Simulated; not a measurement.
# Y2Ge2K2S8, r2SCAN: a self-consistent calculation at fixed positions

Program: an electronic-structure code (development build), plane waves with its own PAW datasets. The cell matches entry 1563693 of the Crystallography Open Database, at 1.038 times its volume per atom.

## Input

Lengths are in Å, energies in eV and positions fractional. Keys for the starting density, mixing and convergence are left out.

```yaml
crystal:
  lattice:
    - [6.508774, 0.0, 0.0]
    - [0.0, 6.72445, 0.0]
    - [-2.704827, 0.0, 8.29012]
  atoms:
    - { symbol: "Y", position: [0.23042, 0.48217, 0.55148] }
    - { symbol: "Y", position: [0.76958, 0.98217, 0.44852] }
    - { symbol: Ge, position: [0.77893, 0.51702, 0.67611] }
    - { symbol: Ge, position: [0.22107, 0.01702, 0.32389] }
    - { symbol: K, position: [0.26569, 0.5009, 0.06317] }
    - { symbol: K, position: [0.73431, 0.0009, 0.93683] }
    - { symbol: S, position: [0.5771, 0.5186, 0.83662] }
    - { symbol: S, position: [0.4229, 0.0186, 0.16338] }
    - { symbol: S, position: [0.0282, 0.75584, 0.7201] }
    - { symbol: S, position: [0.9718, 0.25584, 0.2799] }
    - { symbol: S, position: [0.9861, 0.24658, 0.70269] }
    - { symbol: S, position: [0.0139, 0.74658, 0.29731] }
    - { symbol: S, position: [0.56673, 0.5804, 0.42636] }
    - { symbol: S, position: [0.43327, 0.0804, 0.57364] }
kpoints:
  mp_grid: { grid: [3, 3, 2], shift: [0.5, 0.5, 0.0] }
magnetization:
  spin_polarized: false
scf:
  occupations: { method: fermi_dirac }
  lower_state_search: "off"
hamiltonian:
  pseudopotentials: { kind: paw }
  xc: r2scan
basis:
  ecutwfc: 500
```

## Result

- Free energy: -26677.2426 eV per cell, -1905.5173 eV per atom (its zero depends on the PAW datasets)
- Energy extrapolated to zero smearing: -26677.2426 eV per cell
- Valence electrons: 116
- k-points at the start of the run: 8
- Spin: not polarised

Electrons near each atom are the smooth valence density's integral over a sphere (radii in Å: Y 1.40, Ge 1.40, K 1.40, S 1.32). The spheres may overlap, only waves up to 11 Å⁻¹ are summed, and the values aren't ionic charges.

| Atom | Electrons |
|---|---|
| Y 1 | 8.69 |
| Y 2 | 8.69 |
| Ge 3 | 13.42 |
| Ge 4 | 13.42 |
| K 5 | 7.80 |
| K 6 | 7.80 |
| S 7 | 5.38 |
| S 8 | 5.38 |
| S 9 | 5.40 |
| S 10 | 5.40 |
| S 11 | 5.41 |
| S 12 | 5.41 |
| S 13 | 5.41 |
| S 14 | 5.41 |

Long-wave Fourier components of the smooth valence density, as its integral over the cell times exp(-iG·r), in electrons:

| h k l | d, Å | Re | Im |
|---|---|---|---|
| 0 0 1 | 8.290 | -24.3 | 0.00 |
| 1 0 0 | 6.188 | 6.92 | 0.00 |
| 1 0 -1 | 5.916 | 16.8 | 0.00 |
| 0 1 1 | 5.222 | -0.86 | -24.7 |
| 0 1 -1 | 5.222 | 0.86 | 24.7 |
| 1 1 0 | 4.553 | -3.89 | -1.63 |
| 1 -1 0 | 4.553 | 3.89 | -1.63 |
| 1 1 -1 | 4.442 | 4.78 | 9.84 |
| 1 -1 -1 | 4.442 | -4.78 | 9.84 |
| 1 0 1 | 4.354 | -27.0 | 0.00 |
| 0 0 2 | 4.145 | -6.26 | 0.00 |
| 1 0 -2 | 4.078 | -11.0 | 0.00 |
| 1 1 1 | 3.655 | 1.91 | 7.55 |
| 1 -1 1 | 3.655 | -1.91 | 7.55 |

This state isn't known to be the ground state.
